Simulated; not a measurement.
# Er3Sb3Rh3, a composed functional: a self-consistent calculation at fixed positions

Program: an electronic-structure code (development build), plane waves with its own PAW datasets. The cell is a known structure type with other elements put in, then strained and with its atoms displaced. It was generated, and needn't be a real material.

## Input

Lengths are in Å, energies in eV and positions fractional. Keys for the starting density, mixing and convergence are left out.

```yaml
crystal:
  lattice:
    - [7.499458, -0.002461, 0.036774]
    - [-3.75186, 6.612553, 0.049621]
    - [0.018912, 0.040386, 3.884585]
  atoms:
    - { symbol: Er, position: [0.563678, 0.99437, 0.505064] }
    - { symbol: Er, position: [0.435615, 0.421559, 0.534969] }
    - { symbol: Er, position: [0.012886, 0.590869, 0.446549] }
    - { symbol: Sb, position: [0.224072, 0.974037, 0.979233] }
    - { symbol: Sb, position: [0.739339, 0.7707, 0.994594] }
    - { symbol: Sb, position: [0.010259, 0.249068, 0.010877] }
    - { symbol: Rh, position: [0.99617, 0.9993, 0.500026] }
    - { symbol: Rh, position: [0.318971, 0.66508, 0.989685] }
    - { symbol: Rh, position: [0.635016, 0.333175, 0.95256] }
kpoints:
  mp_grid: { grid: [3, 3, 5], shift: [0.0, 0.0, 0.5] }
magnetization:
  spin_polarized: false
scf:
  occupations: { method: gaussian, width: 0.1379 }
  lower_state_search: "off"
hamiltonian:
  pseudopotentials: { kind: paw }
  xc: { exchange: { pbe: 0.27, slater: 0.73 }, correlation: pbe }
basis:
  ecutwfc: 420
```

## Result

- Free energy: -73428.1081 eV per cell, -8158.6787 eV per atom (its zero depends on the PAW datasets)
- Energy extrapolated to zero smearing: -73427.7295 eV per cell
- Valence electrons: 162
- k-points at the start of the run: 23
- Spin: not polarised

Electrons near each atom are the smooth valence density's integral over a sphere (radii in Å: Er 1.40, Sb 1.40, Rh 1.40). The spheres may overlap, only waves up to 11 Å⁻¹ are summed, and the values aren't ionic charges.

| Atom | Electrons |
|---|---|
| Er 1 | 20.03 |
| Er 2 | 20.13 |
| Er 3 | 20.05 |
| Sb 4 | 13.27 |
| Sb 5 | 13.22 |
| Sb 6 | 13.18 |
| Rh 7 | 16.48 |
| Rh 8 | 16.28 |
| Rh 9 | 16.21 |

Long-wave Fourier components of the smooth valence density, as its integral over the cell times exp(-iG·r), in electrons:

| h k l | d, Å | Re | Im |
|---|---|---|---|
| 0 1 0 | 6.610 | 0.29 | 4.04 |
| 1 -1 0 | 6.525 | -0.19 | -1.79 |
| 1 0 0 | 6.521 | -3.62 | -4.43 |
| 0 0 1 | 3.884 | -4.87 | 4.31 |
| 1 -2 0 | 3.801 | 8.31 | 15.2 |
| 1 1 0 | 3.798 | 11.6 | 13.4 |
| 2 -1 0 | 3.750 | 5.16 | 2.34 |
| 0 1 1 | 3.379 | 3.23 | 1.50 |
| 1 0 1 | 3.365 | -0.17 | -13.6 |
| 1 -1 -1 | 3.340 | -2.03 | -3.82 |
| 1 -1 1 | 3.335 | 2.32 | 8.55 |
| 0 1 -1 | 3.319 | -7.75 | -0.53 |
| 1 0 -1 | 3.310 | 0.47 | 9.89 |
| 0 2 0 | 3.305 | 20.7 | 5.31 |

This state isn't known to be the ground state.
